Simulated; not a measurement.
# Si4Er2, a composed functional: a self-consistent calculation at fixed positions

Program: an electronic-structure code (development build), plane waves with its own PAW datasets. The cell is a known structure type with other elements put in, at an estimated volume. It was generated, and needn't be a real material.

## Input

Lengths are in Å, energies in eV and positions fractional. Keys for the starting density, mixing and convergence are left out.

```yaml
crystal:
  lattice:
    - [0.0, 4.054453, 0.0]
    - [4.054453, 0.0, 0.0]
    - [2.027227, 2.027227, -6.750918]
  atoms:
    - { symbol: Si, position: [0.4167, 0.4167, 0.1666] }
    - { symbol: Si, position: [0.1667, 0.6667, 0.6666] }
    - { symbol: Si, position: [0.3333, 0.8333, 0.3334] }
    - { symbol: Si, position: [0.5833, 0.5833, 0.8334] }
    - { symbol: Er, position: [0.0, 0.0, 0.0] }
    - { symbol: Er, position: [0.75, 0.25, 0.5] }
kpoints:
  mp_grid: { grid: [5, 5, 3], shift: [0.0, 0.0, 0.0] }
magnetization:
  spin_polarized: false
scf:
  occupations: { method: fermi_dirac }
  lower_state_search: "off"
hamiltonian:
  pseudopotentials: { kind: paw }
  xc: { exchange: { rpw86: 0.19, b88: 0.81 }, correlation: lda }
basis:
  ecutwfc: 420
```

## Result

- Free energy: -27028.8475 eV per cell, -4504.8079 eV per atom (its zero depends on the PAW datasets)
- Energy extrapolated to zero smearing: -27028.3618 eV per cell
- Valence electrons: 60
- k-points at the start of the run: 24
- Spin: not polarised

Electrons near each atom are the smooth valence density's integral over a sphere (radii in Å: Si 1.40, Er 1.40). The spheres may overlap, only waves up to 11 Å⁻¹ are summed, and the values aren't ionic charges.

| Atom | Electrons |
|---|---|
| Si 1 | 3.78 |
| Si 2 | 3.78 |
| Si 3 | 3.78 |
| Si 4 | 3.78 |
| Er 5 | 20.12 |
| Er 6 | 20.12 |

Long-wave Fourier components of the smooth valence density, as its integral over the cell times exp(-iG·r), in electrons:

| h k l | d, Å | Re | Im |
|---|---|---|---|
| 0 1 0 | 3.883 | 13.5 | -13.5 |
| 0 1 1 | 3.883 | 13.5 | 13.5 |
| 1 0 0 | 3.883 | 13.5 | 13.5 |
| 1 0 1 | 3.883 | 13.5 | -13.5 |
| 0 0 2 | 3.376 | 28.2 | 0.00 |
| 0 1 2 | 3.012 | 14.6 | -14.6 |
| 0 1 -1 | 3.012 | 14.6 | 14.6 |
| 1 0 2 | 3.012 | 14.6 | 14.6 |
| 1 0 -1 | 3.012 | 14.6 | -14.6 |
| 1 1 0 | 2.639 | 28.1 | 0.00 |
| 1 1 2 | 2.639 | 28.1 | 0.00 |
| 1 -1 1 | 2.639 | 28.1 | 0.00 |
| 1 -1 -1 | 2.639 | 28.1 | 0.00 |
| 0 1 3 | 2.248 | 12.2 | 12.2 |

This state isn't known to be the ground state.
